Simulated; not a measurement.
# KYCo2O5, HSE06: a self-consistent calculation at fixed positions

Program: an electronic-structure code (development build), plane waves with its own PAW datasets. The cell is a known structure type with other elements put in, then strained and with its atoms displaced. It was generated, and needn't be a real material.

## Input

Lengths are in Å, energies in eV and positions fractional. Keys for the starting density, mixing and convergence are left out.

```yaml
crystal:
  lattice:
    - [3.954836, -0.131957, 0.043716]
    - [-0.131957, 4.022752, 0.098221]
    - [0.084264, 0.189324, 7.473752]
  atoms:
    - { symbol: K, position: [0.048163, 0.962372, 0.998089] }
    - { symbol: "Y", position: [0.945811, 0.012722, 0.508827] }
    - { symbol: Co, position: [0.501888, 0.511683, 0.280417] }
    - { symbol: Co, position: [0.484473, 0.471589, 0.725605] }
    - { symbol: O, position: [0.42216, 0.485369, 0.030317] }
    - { symbol: O, position: [0.027282, 0.485554, 0.289421] }
    - { symbol: O, position: [0.511762, 0.928455, 0.320069] }
    - { symbol: O, position: [0.011427, 0.536745, 0.699005] }
    - { symbol: O, position: [0.476283, 0.981478, 0.721169] }
kpoints:
  mp_grid: { grid: [3, 3, 2], shift: [0, 0, 0] }
magnetization:
  spin_polarized: false
scf:
  occupations: { method: fermi_dirac, width: 0.027 }
hamiltonian:
  pseudopotentials: { kind: paw }
  xc: hse06
basis:
  ecutwfc: 420
```

## Result

The hybrid ran on the mesh above. Its free energy and density were then corrected to a 5×5×3 mesh, by adding the change that a PBE run showed between the two meshes.

- Free energy: -18473.4228 eV per cell, -2052.6025 eV per atom (its zero depends on the PAW datasets)
- Valence electrons: 84
- k-points at the start of the run: 10
- Spin: not polarised

Electrons near each atom are the smooth valence density's integral over a sphere (radii in Å: K 1.40, Y 1.40, Co 1.39, O 0.95). The spheres may overlap, only waves up to 11 Å⁻¹ are summed, and the values aren't ionic charges.

| Atom | Electrons |
|---|---|
| K 1 | 7.91 |
| Y 2 | 8.78 |
| Co 3 | 17.39 |
| Co 4 | 16.60 |
| O 5 | 5.51 |
| O 6 | 5.66 |
| O 7 | 5.73 |
| O 8 | 5.66 |
| O 9 | 5.66 |

Long-wave Fourier components of the smooth valence density, as its integral over the cell times exp(-iG·r), in electrons:

| h k l | d, Å | Re | Im |
|---|---|---|---|
| 0 0 1 | 7.465 | -7.76 | -0.04 |
| 0 1 0 | 4.012 | -20.1 | 2.62 |
| 1 0 0 | 3.947 | -19.8 | -4.84 |
| 0 0 2 | 3.733 | -24.9 | -0.01 |
| 0 1 1 | 3.611 | 2.24 | 2.83 |
| 1 0 1 | 3.526 | 1.69 | -4.84 |
| 0 1 -1 | 3.462 | -3.86 | -2.17 |
| 1 0 -1 | 3.454 | -1.21 | -6.24 |
| 1 -1 0 | 2.913 | 20.2 | 3.57 |
| 0 1 2 | 2.805 | 26.7 | 1.68 |
| 1 0 2 | 2.746 | 25.9 | -1.61 |
| 1 -1 -1 | 2.731 | -1.56 | -2.39 |
| 1 1 0 | 2.724 | 19.3 | 4.31 |
| 1 -1 1 | 2.697 | 9.78 | -4.82 |

This state isn't known to be the ground state.
